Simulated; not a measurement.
# Sr2Au2Bi2S4, PBE: a self-consistent calculation at fixed positions

Program: an electronic-structure code (development build), plane waves with its own PAW datasets. The cell is a known structure type with other elements put in, at an estimated volume. It was generated, and needn't be a real material.

## Input

Lengths are in Å, energies in eV and positions fractional. Keys for the starting density, mixing and convergence are left out.

```yaml
crystal:
  lattice:
    - [4.138191, 0.0, 0.0]
    - [0.0, 4.138191, 0.0]
    - [0.0, 0.0, 14.014459]
  atoms:
    - { symbol: Sr, position: [0.25, 0.25, 0.1025] }
    - { symbol: Sr, position: [0.75, 0.75, 0.8975] }
    - { symbol: Au, position: [0.75, 0.25, 0.0] }
    - { symbol: Au, position: [0.25, 0.75, 0.0] }
    - { symbol: Bi, position: [0.25, 0.25, 0.6286] }
    - { symbol: Bi, position: [0.75, 0.75, 0.3714] }
    - { symbol: S, position: [0.25, 0.25, 0.379] }
    - { symbol: S, position: [0.75, 0.75, 0.621] }
    - { symbol: S, position: [0.25, 0.25, 0.811] }
    - { symbol: S, position: [0.75, 0.75, 0.189] }
kpoints:
  mp_grid: { grid: [4, 4, 2], shift: [0.0, 0.0, 0.5] }
magnetization:
  spin_polarized: false
scf:
  occupations: { method: cold, width: 0.013 }
  lower_state_search: "off"
hamiltonian:
  pseudopotentials: { kind: paw }
  xc: pbe
basis:
  ecutwfc: 420
```

## Result

- Free energy: -61788.0320 eV per cell, -6178.8032 eV per atom (its zero depends on the PAW datasets)
- Energy extrapolated to zero smearing: -61788.0317 eV per cell
- Valence electrons: 112
- k-points at the start of the run: 6
- Spin: not polarised

Electrons near each atom are the smooth valence density's integral over a sphere (radii in Å: Sr 1.40, Au 1.40, Bi 1.40, S 1.32). The spheres may overlap, only waves up to 11 Å⁻¹ are summed, and the values aren't ionic charges.

| Atom | Electrons |
|---|---|
| Sr 1 | 8.64 |
| Sr 2 | 8.64 |
| Au 3 | 18.34 |
| Au 4 | 18.34 |
| Bi 5 | 12.60 |
| Bi 6 | 12.60 |
| S 7 | 5.19 |
| S 8 | 5.19 |
| S 9 | 5.29 |
| S 10 | 5.29 |

Long-wave Fourier components of the smooth valence density, as its integral over the cell times exp(-iG·r), in electrons:

| h k l | d, Å | Re | Im |
|---|---|---|---|
| 0 0 1 | 14.014 | 28.4 | 0.00 |
| 0 0 2 | 7.007 | 31.0 | 0.00 |
| 0 0 3 | 4.671 | 40.0 | 0.00 |
| 0 1 1 | 3.969 | 8.85 | 0.00 |
| 0 1 -1 | 3.969 | -8.85 | 0.00 |
| 1 0 1 | 3.969 | 8.85 | 0.00 |
| 1 0 -1 | 3.969 | -8.85 | 0.00 |
| 0 1 2 | 3.563 | -17.6 | 0.00 |
| 0 1 -2 | 3.563 | 17.6 | 0.00 |
| 1 0 2 | 3.563 | -17.6 | 0.00 |
| 1 0 -2 | 3.563 | 17.6 | 0.00 |
| 0 0 4 | 3.504 | -6.87 | 0.00 |
| 0 1 3 | 3.098 | -4.99 | 0.00 |
| 0 1 -3 | 3.098 | 4.99 | 0.00 |

This state isn't known to be the ground state.
